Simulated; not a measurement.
# Te4In4Br4, PBE: a self-consistent calculation at fixed positions

Program: an electronic-structure code (development build), plane waves with its own PAW datasets. The cell is a slab in vacuum. It was generated, and needn't be a real material.

## Input

Lengths are in Å, energies in eV and positions fractional. Keys for the starting density, mixing and convergence are left out.

```yaml
crystal:
  lattice:
    - [7.200077, 0.0, 0.0]
    - [-3.589296, 10.4183, 0.0]
    - [0.0, 0.0, 14.694812]
  atoms:
    - { symbol: Te, position: [0.942894, 0.933257, 0.158034] }
    - { symbol: Te, position: [0.821946, 0.331706, 0.195316] }
    - { symbol: Te, position: [0.271372, 0.687197, 0.114071] }
    - { symbol: Te, position: [0.393418, 0.263995, 0.067205] }
    - { symbol: In, position: [0.899833, 0.136044, 0.11254] }
    - { symbol: In, position: [0.643395, 0.775778, 0.022005] }
    - { symbol: In, position: [0.269909, 0.479966, 0.170424] }
    - { symbol: In, position: [0.519491, 0.838881, 0.243165] }
    - { symbol: Br, position: [0.988437, 0.651749, 0.307477] }
    - { symbol: Br, position: [0.74381, 0.564035, 0.044109] }
    - { symbol: Br, position: [0.431534, 0.486561, 0.331845] }
    - { symbol: Br, position: [0.467137, 0.051368, 0.250021] }
kpoints:
  mp_grid: { grid: [3, 2, 1], shift: [0.5, 0.0, 0.0] }
magnetization:
  spin_polarized: false
scf:
  occupations: { method: fermi_dirac }
  lower_state_search: "off"
hamiltonian:
  pseudopotentials: { kind: paw }
  xc: pbe
basis:
  ecutwfc: 420
```

## Result

- Free energy: -61443.8797 eV per cell, -5120.3233 eV per atom (its zero depends on the PAW datasets)
- Energy extrapolated to zero smearing: -61443.7339 eV per cell
- Valence electrons: 144
- k-points at the start of the run: 4
- Spin: not polarised

Electrons near each atom are the smooth valence density's integral over a sphere (radii in Å: Te 1.40, In 1.40, Br 1.40). The spheres may overlap, only waves up to 11 Å⁻¹ are summed, and the values aren't ionic charges.

| Atom | Electrons |
|---|---|
| Te 1 | 14.13 |
| Te 2 | 13.96 |
| Te 3 | 14.23 |
| Te 4 | 13.90 |
| In 5 | 11.52 |
| In 6 | 11.35 |
| In 7 | 11.47 |
| In 8 | 11.36 |
| Br 9 | 5.92 |
| Br 10 | 6.01 |
| Br 11 | 5.99 |
| Br 12 | 6.05 |

Long-wave Fourier components of the smooth valence density, as the integral over the cell of the density times exp(-iG·r), in electrons:

| h k l | d, Å | Re | Im |
|---|---|---|---|
| 0 0 1 | 14.695 | 68.9 | -98.7 |
| 0 1 0 | 10.418 | -6.80 | 8.74 |
| 0 1 1 | 8.499 | 4.14 | 4.17 |
| 0 1 -1 | 8.499 | -2.76 | -2.01 |
| 0 0 2 | 7.347 | -18.8 | -66.4 |
| 1 0 0 | 6.807 | -9.44 | 3.19 |
| 1 -1 0 | 6.803 | 4.19 | 24.3 |
| 1 0 1 | 6.177 | -3.97 | 4.76 |
| 1 0 -1 | 6.177 | -2.18 | 2.43 |
| 1 -1 1 | 6.174 | 32.0 | 21.4 |
| 1 -1 -1 | 6.174 | -6.71 | 4.82 |
| 0 1 2 | 6.004 | -10.1 | -3.73 |
| 0 1 -2 | 6.004 | 4.26 | 5.12 |
| 0 2 0 | 5.209 | -14.6 | 7.68 |

This state isn't known to be the ground state.
